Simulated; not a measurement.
# Y2Si2O7, PBE: a self-consistent calculation at fixed positions

Program: an electronic-structure code (development build), plane waves with its own PAW datasets. The cell is strained, with displaced atoms. It was generated, and needn't be a real material.

## Input

Lengths are in Å, energies in eV and positions fractional. Keys for the starting density, mixing and convergence are left out.

```yaml
crystal:
  lattice:
    - [3.538347, 4.56762, -0.088598]
    - [3.27396, -4.36493, -0.087254]
    - [1.069232, 0.028988, -4.721467]
  atoms:
    - { symbol: "Y", position: [0.320793, 0.685608, 0.991889] }
    - { symbol: "Y", position: [0.689416, 0.306972, 0.991393] }
    - { symbol: Si, position: [0.233952, 0.231716, 0.567627] }
    - { symbol: Si, position: [0.782041, 0.771432, 0.408153] }
    - { symbol: O, position: [0.99583, 0.003465, 0.504683] }
    - { symbol: O, position: [0.384597, 0.394022, 0.281377] }
    - { symbol: O, position: [0.636074, 0.63699, 0.730321] }
    - { symbol: O, position: [0.387293, 0.097055, 0.781591] }
    - { symbol: O, position: [0.912946, 0.591642, 0.221699] }
    - { symbol: O, position: [0.627374, 0.922404, 0.214091] }
    - { symbol: O, position: [0.059655, 0.394341, 0.792189] }
kpoints:
  mp_grid: { grid: [4, 4, 4], shift: [0.0, 0.5, 0.5] }
magnetization:
  spin_polarized: false
scf:
  occupations: { method: fermi_dirac }
  lower_state_search: "off"
hamiltonian:
  pseudopotentials: { kind: paw }
  xc: pbe
basis:
  ecutwfc: 420
```

## Result

- Free energy: -12957.6861 eV per cell, -1177.9715 eV per atom (its zero depends on the PAW datasets)
- Energy extrapolated to zero smearing: -12957.6861 eV per cell
- Valence electrons: 72
- k-points at the start of the run: 32
- Spin: not polarised

Electrons near each atom are the smooth valence density's integral over a sphere (radii in Å: Y 1.40, Si 1.40, O 0.95). The spheres may overlap, only waves up to 11 Å⁻¹ are summed, and the values aren't ionic charges.

| Atom | Electrons |
|---|---|
| Y 1 | 9.09 |
| Y 2 | 9.22 |
| Si 3 | 6.55 |
| Si 4 | 6.65 |
| O 5 | 5.89 |
| O 6 | 5.99 |
| O 7 | 5.93 |
| O 8 | 5.83 |
| O 9 | 5.82 |
| O 10 | 5.85 |
| O 11 | 5.76 |

Long-wave Fourier components of the smooth valence density, as the integral over the cell of the density times exp(-iG·r), in electrons:

| h k l | d, Å | Re | Im |
|---|---|---|---|
| 1 0 0 | 5.457 | -6.26 | 2.15 |
| 0 1 0 | 5.163 | -7.44 | -0.48 |
| 0 0 1 | 4.692 | 9.14 | 0.70 |
| 1 -1 0 | 4.460 | 1.84 | 0.77 |
| 1 0 1 | 3.977 | -3.71 | 0.67 |
| 0 1 1 | 3.865 | -3.64 | 0.38 |
| 1 1 0 | 3.299 | -4.53 | -0.19 |
| 1 0 -1 | 3.248 | -13.0 | 0.28 |
| 1 -1 -1 | 3.236 | -18.7 | 1.19 |
| 1 -1 1 | 3.230 | -16.6 | 0.13 |
| 0 1 -1 | 3.180 | -12.7 | -0.66 |
| 1 1 1 | 3.078 | 16.4 | -1.21 |
| 2 -1 0 | 2.772 | 3.31 | -0.25 |
| 2 0 0 | 2.729 | 2.22 | 1.59 |

This state isn't known to be the ground state.
